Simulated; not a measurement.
# O8Be6Sr2, r2SCAN: a self-consistent calculation at fixed positions

Program: an electronic-structure code (development build), plane waves with its own PAW datasets. The cell is a slab in vacuum. It was generated, and needn't be a real material.

## Input

Lengths are in Å, energies in eV and positions fractional. Keys for the starting density, mixing and convergence are left out.

```yaml
crystal:
  lattice:
    - [4.602913, 0.0, 0.0]
    - [-2.377831, -4.029523, 0.0]
    - [0.0, 0.0, 24.33987068]
  atoms:
    - { symbol: O, position: [0.302127, 0.611737, 0.64983417] }
    - { symbol: O, position: [0.670378, 0.320229, 0.46699707] }
    - { symbol: Be, position: [0.005641, 0.970831, 0.55841637] }
    - { symbol: Be, position: [0.006, 0.983899, 0.37343867] }
    - { symbol: O, position: [0.987638, 0.625662, 0.55993844] }
    - { symbol: O, position: [0.328323, 0.324741, 0.37629703] }
    - { symbol: O, position: [0.644139, 0.956104, 0.55830072] }
    - { symbol: O, position: [0.001428, 0.641926, 0.37347672] }
    - { symbol: O, position: [0.328956, 0.303178, 0.55860812] }
    - { symbol: O, position: [0.67403, 0.990026, 0.37416837] }
    - { symbol: Sr, position: [0.659594, 0.298631, 0.65077875] }
    - { symbol: Sr, position: [0.31759, 0.643764, 0.46638526] }
    - { symbol: Be, position: [0.661669, 0.319164, 0.4002742] }
    - { symbol: Be, position: [0.658683, 0.294757, 0.53424148] }
    - { symbol: Be, position: [0.296811, 0.627249, 0.58458562] }
    - { symbol: Be, position: [0.324952, 0.66007, 0.34922125] }
kpoints:
  mp_grid: { grid: [5, 5, 1], shift: [0.5, 0.0, 0.0] }
magnetization:
  spin_polarized: false
scf:
  occupations: { method: fermi_dirac, width: 0.01 }
  lower_state_search: "off"
hamiltonian:
  pseudopotentials: { kind: paw }
  xc: r2scan
efield:
  axis: 3
  dipole_correction: true
  amplitude: -0.273
basis:
  ecutwfc: 500
```

## Result

- Free energy: -12242.5353 eV per cell, -765.1585 eV per atom (its zero depends on the PAW datasets)
- Energy extrapolated to zero smearing: -12242.5353 eV per cell
- Valence electrons: 80
- k-points at the start of the run: 13
- Spin: not polarised

Electrons near each atom are the smooth valence density's integral over a sphere (radii in Å: O 0.95, Be 1.31, Sr 1.40). The spheres may overlap, only waves up to 11 Å⁻¹ are summed, and the values aren't ionic charges.

| Atom | Electrons |
|---|---|
| O 1 | 5.69 |
| O 2 | 5.81 |
| Be 3 | 4.45 |
| Be 4 | 4.62 |
| O 5 | 5.95 |
| O 6 | 5.89 |
| O 7 | 5.88 |
| O 8 | 5.91 |
| O 9 | 5.91 |
| O 10 | 5.87 |
| Sr 11 | 8.00 |
| Sr 12 | 8.06 |
| Be 13 | 4.24 |
| Be 14 | 4.44 |
| Be 15 | 4.75 |
| Be 16 | 3.51 |

Long-wave Fourier components of the smooth valence density, as its integral over the cell times exp(-iG·r), in electrons:

| h k l | d, Å | Re | Im |
|---|---|---|---|
| 0 0 1 | 24.340 | -63.8 | 1.32 |
| 0 0 2 | 12.170 | 26.2 | -0.87 |
| 0 0 3 | 8.113 | 8.14 | 0.16 |
| 0 0 4 | 6.085 | -21.1 | -2.61 |
| 0 0 5 | 4.868 | 12.6 | 8.88 |
| 0 0 6 | 4.057 | 2.55 | -14.5 |
| 0 1 0 | 4.029 | -13.0 | -2.53 |
| 1 -1 0 | 4.029 | -12.6 | 1.97 |
| 0 1 1 | 3.975 | 11.6 | -1.83 |
| 0 1 -1 | 3.975 | 8.59 | 5.35 |
| 1 -1 1 | 3.975 | 9.97 | -4.91 |
| 1 -1 -1 | 3.975 | 9.60 | 2.05 |
| 1 0 0 | 3.964 | -10.2 | -1.12 |
| 1 0 1 | 3.913 | 8.21 | -2.52 |

This state isn't known to be the ground state.
